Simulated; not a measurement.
# Br3ClZn8N4, PBE: a self-consistent calculation at fixed positions

Program: an electronic-structure code (development build), plane waves with its own PAW datasets. The cell is a crystal's, with a point defect. It was generated, and needn't be a real material.

## Input

Lengths are in Å, energies in eV and positions fractional. Keys for the starting density, mixing and convergence are left out.

```yaml
crystal:
  lattice:
    - [6.294786, 0.041544, 0.026662]
    - [0.051079, 7.615242, -0.093063]
    - [0.026113, -0.074134, 6.341282]
  atoms:
    - { symbol: Br, position: [0.432079, 0.395633, 0.383929] }
    - { symbol: Br, position: [0.571474, 0.62681, 0.882712] }
    - { symbol: Br, position: [0.085167, 0.900902, 0.872321] }
    - { symbol: Cl, position: [0.92206, 0.114579, 0.393896] }
    - { symbol: Zn, position: [0.640053, 0.698222, 0.332371] }
    - { symbol: Zn, position: [0.377644, 0.330133, 0.887607] }
    - { symbol: Zn, position: [0.86585, 0.192602, 0.846045] }
    - { symbol: Zn, position: [0.127804, 0.793665, 0.348606] }
    - { symbol: Zn, position: [0.498077, 0.953575, 0.671202] }
    - { symbol: Zn, position: [0.502092, 0.011863, 0.130702] }
    - { symbol: Zn, position: [0.995949, 0.44625, 0.166159] }
    - { symbol: Zn, position: [0.94892, 0.519907, 0.655941] }
    - { symbol: "N", position: [0.435829, 0.878195, 0.305655] }
    - { symbol: "N", position: [0.572071, 0.133184, 0.855526] }
    - { symbol: "N", position: [0.102283, 0.346577, 0.88338] }
    - { symbol: "N", position: [0.956692, 0.642944, 0.354234] }
kpoints:
  mp_grid: { grid: [3, 3, 3], shift: [0.5, 0.5, 0.5] }
magnetization:
  spin_polarized: false
scf:
  occupations: { method: fermi_dirac }
  lower_state_search: "off"
hamiltonian:
  pseudopotentials: { kind: paw }
  xc: pbe
total_charge: -1
basis:
  ecutwfc: 420
```

## Result

- Free energy: -37511.5694 eV per cell, -2344.4731 eV per atom (its zero depends on the PAW datasets)
- Energy extrapolated to zero smearing: -37511.5161 eV per cell
- Valence electrons: 145
- k-points at the start of the run: 14
- Spin: not polarised

Electrons near each atom are the smooth valence density's integral over a sphere (radii in Å: Br 1.40, Cl 1.28, Zn 1.40, N 1.02). The spheres may overlap, only waves up to 11 Å⁻¹ are summed, and the values aren't ionic charges.

| Atom | Electrons |
|---|---|
| Br 1 | 6.09 |
| Br 2 | 6.10 |
| Br 3 | 6.10 |
| Cl 4 | 6.19 |
| Zn 5 | 11.55 |
| Zn 6 | 11.99 |
| Zn 7 | 11.65 |
| Zn 8 | 12.22 |
| Zn 9 | 11.35 |
| Zn 10 | 12.27 |
| Zn 11 | 11.44 |
| Zn 12 | 11.06 |
| N 13 | 5.11 |
| N 14 | 4.95 |
| N 15 | 4.94 |
| N 16 | 5.13 |

Long-wave Fourier components of the smooth valence density, as its integral over the cell times exp(-iG·r), in electrons:

| h k l | d, Å | Re | Im |
|---|---|---|---|
| 0 1 0 | 7.613 | -0.18 | 0.72 |
| 0 0 1 | 6.340 | 5.44 | -1.92 |
| 1 0 0 | 6.294 | -0.88 | 3.45 |
| 0 1 -1 | 4.930 | -22.9 | -27.0 |
| 1 1 0 | 4.883 | -25.4 | -5.13 |
| 1 -1 0 | 4.819 | -25.6 | 3.12 |
| 0 1 1 | 4.815 | 26.7 | -23.0 |
| 1 0 1 | 4.486 | -9.33 | -5.38 |
| 1 0 -1 | 4.448 | -3.64 | -2.04 |
| 1 1 -1 | 3.885 | 1.61 | 1.90 |
| 1 -1 1 | 3.877 | -4.19 | 7.41 |
| 1 1 1 | 3.853 | -7.28 | 6.80 |
| 0 2 0 | 3.807 | 6.26 | 7.22 |
| 1 -1 -1 | 3.797 | 5.48 | 7.18 |

This state isn't known to be the ground state.
